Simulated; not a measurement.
# NdBaFe2O5, r2SCAN: a self-consistent calculation at fixed positions

Program: an electronic-structure code (development build), plane waves with its own PAW datasets. The cell matches entry 4113939 of the Crystallography Open Database, at 1.000 times its volume per atom.

## Input

Lengths are in Å, energies in eV and positions fractional. Keys for the starting density, mixing and convergence are left out.

```yaml
crystal:
  lattice:
    - [3.974377, 0.0, 0.0]
    - [0.0, 3.969557, 0.0]
    - [0.0, 0.0, 7.668259]
  atoms:
    - { symbol: Nd, position: [0.0, 0.0, 0.5] }
    - { symbol: Ba, position: [0.0, 0.0, 0.0] }
    - { symbol: Fe, position: [0.5, 0.5, 0.2578] }
    - { symbol: Fe, position: [0.5, 0.5, 0.7422] }
    - { symbol: O, position: [0.5, 0.5, 0.0] }
    - { symbol: O, position: [0.5, 0.0, 0.3048] }
    - { symbol: O, position: [0.5, 0.0, 0.6952] }
    - { symbol: O, position: [0.0, 0.5, 0.3047] }
    - { symbol: O, position: [0.0, 0.5, 0.6953] }
kpoints:
  mp_grid: { grid: [5, 5, 3], shift: [0.5, 0.5, 0.5] }
magnetization:
  spin_polarized: false
scf:
  occupations: { method: fermi_dirac }
hamiltonian:
  pseudopotentials: { kind: paw }
  xc: r2scan
basis:
  ecutwfc: 500
```

## Result

- Free energy: -25127.5463 eV per cell, -2791.9496 eV per atom (its zero depends on the PAW datasets)
- Energy extrapolated to zero smearing: -25127.2486 eV per cell
- Valence electrons: 86
- k-points at the start of the run: 38 (the crystal's symmetry wasn't imposed)
- Spin: not polarised

Electrons near each atom are the smooth valence density's integral over a sphere (radii in Å: Nd 1.40, Ba 1.40, Fe 1.40, O 0.95). The spheres may overlap, only waves up to 11 Å⁻¹ are summed, and the values aren't ionic charges.

| Atom | Electrons |
|---|---|
| Nd 1 | 11.43 |
| Ba 2 | 7.35 |
| Fe 3 | 15.97 |
| Fe 4 | 15.97 |
| O 5 | 5.67 |
| O 6 | 5.68 |
| O 7 | 5.68 |
| O 8 | 5.67 |
| O 9 | 5.67 |

Long-wave Fourier components of the smooth valence density, as the integral over the cell of the density times exp(-iG·r), in electrons:

| h k l | d, Å | Re | Im |
|---|---|---|---|
| 0 0 1 | 7.668 | -7.36 | 0.00 |
| 1 0 0 | 3.974 | -17.1 | 0.00 |
| 0 1 0 | 3.970 | -17.1 | 0.00 |
| 0 0 2 | 3.834 | -22.6 | 0.00 |
| 1 0 1 | 3.529 | -7.15 | 0.00 |
| 1 0 -1 | 3.529 | -7.15 | 0.00 |
| 0 1 1 | 3.525 | -7.16 | 0.00 |
| 0 1 -1 | 3.525 | -7.16 | 0.00 |
| 1 1 0 | 2.809 | 17.8 | 0.00 |
| 1 -1 0 | 2.809 | 17.8 | 0.00 |
| 1 0 2 | 2.759 | 26.0 | 0.00 |
| 1 0 -2 | 2.759 | 26.0 | 0.00 |
| 0 1 2 | 2.758 | 26.0 | 0.00 |
| 0 1 -2 | 2.758 | 26.0 | 0.00 |

This state isn't known to be the ground state. Spin polarisation was switched off, and a magnetic state may lie much lower.
